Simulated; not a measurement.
# CaGa, LDA with spin-orbit coupling: a self-consistent calculation at fixed positions

Program: an electronic-structure code (development build), plane waves with its own PAW datasets. The cell is a known structure type with other elements put in, at an estimated volume. It was generated, and needn't be a real material.

## Input

Lengths are in Å, energies in eV and positions fractional. Keys for the starting density, mixing and convergence are left out.

```yaml
crystal:
  lattice:
    - [3.563807, 0.0, 0.0]
    - [0.0, 3.563807, 0.0]
    - [0.0, 0.0, 3.563807]
  atoms:
    - { symbol: Ca, position: [0.0, 0.0, 0.0] }
    - { symbol: Ga, position: [0.5, 0.5, 0.5] }
kpoints:
  mp_grid: { grid: [5, 5, 5], shift: [0.0, 0.0, 0.0] }
magnetization:
  noncollinear: true
  spin_orbit: true
scf:
  occupations: { method: fermi_dirac }
hamiltonian:
  pseudopotentials: { kind: paw_fr }
  xc: lda
basis:
  ecutwfc: 420
```

## Result

- Free energy: -5480.6073 eV per cell, -2740.3036 eV per atom (its zero depends on the PAW datasets)
- Energy extrapolated to zero smearing: -5480.5769 eV per cell
- Valence electrons: 23
- k-points at the start of the run: 10
- Spin: spinor wavefunctions, with every site's spin moment under 0.01 μB

Electrons near each atom are the smooth valence density's integral over a sphere (radii in Å: Ca 1.40, Ga 1.40). The spheres may overlap, only waves up to 11 Å⁻¹ are summed, and the values aren't ionic charges.

| Atom | Electrons |
|---|---|
| Ca 1 | 8.62 |
| Ga 2 | 11.95 |

Long-wave Fourier components of the smooth valence density, as the integral over the cell of the density times exp(-iG·r), in electrons:

| h k l | d, Å | Re | Im |
|---|---|---|---|
| 0 0 1 | 3.564 | -3.55 | 0.00 |
| 0 1 0 | 3.564 | -3.55 | 0.00 |
| 1 0 0 | 3.564 | -3.55 | 0.00 |
| 0 1 1 | 2.520 | 12.9 | 0.00 |
| 0 1 -1 | 2.520 | 12.9 | 0.00 |
| 1 0 1 | 2.520 | 12.9 | 0.00 |
| 1 0 -1 | 2.520 | 12.9 | 0.00 |
| 1 1 0 | 2.520 | 12.9 | 0.00 |
| 1 -1 0 | 2.520 | 12.9 | 0.00 |
| 1 1 1 | 2.058 | -3.24 | 0.00 |
| 1 1 -1 | 2.058 | -3.24 | 0.00 |
| 1 -1 1 | 2.058 | -3.24 | 0.00 |
| 1 -1 -1 | 2.058 | -3.24 | 0.00 |
| 0 0 2 | 1.782 | 9.26 | 0.00 |

This state isn't known to be the ground state.
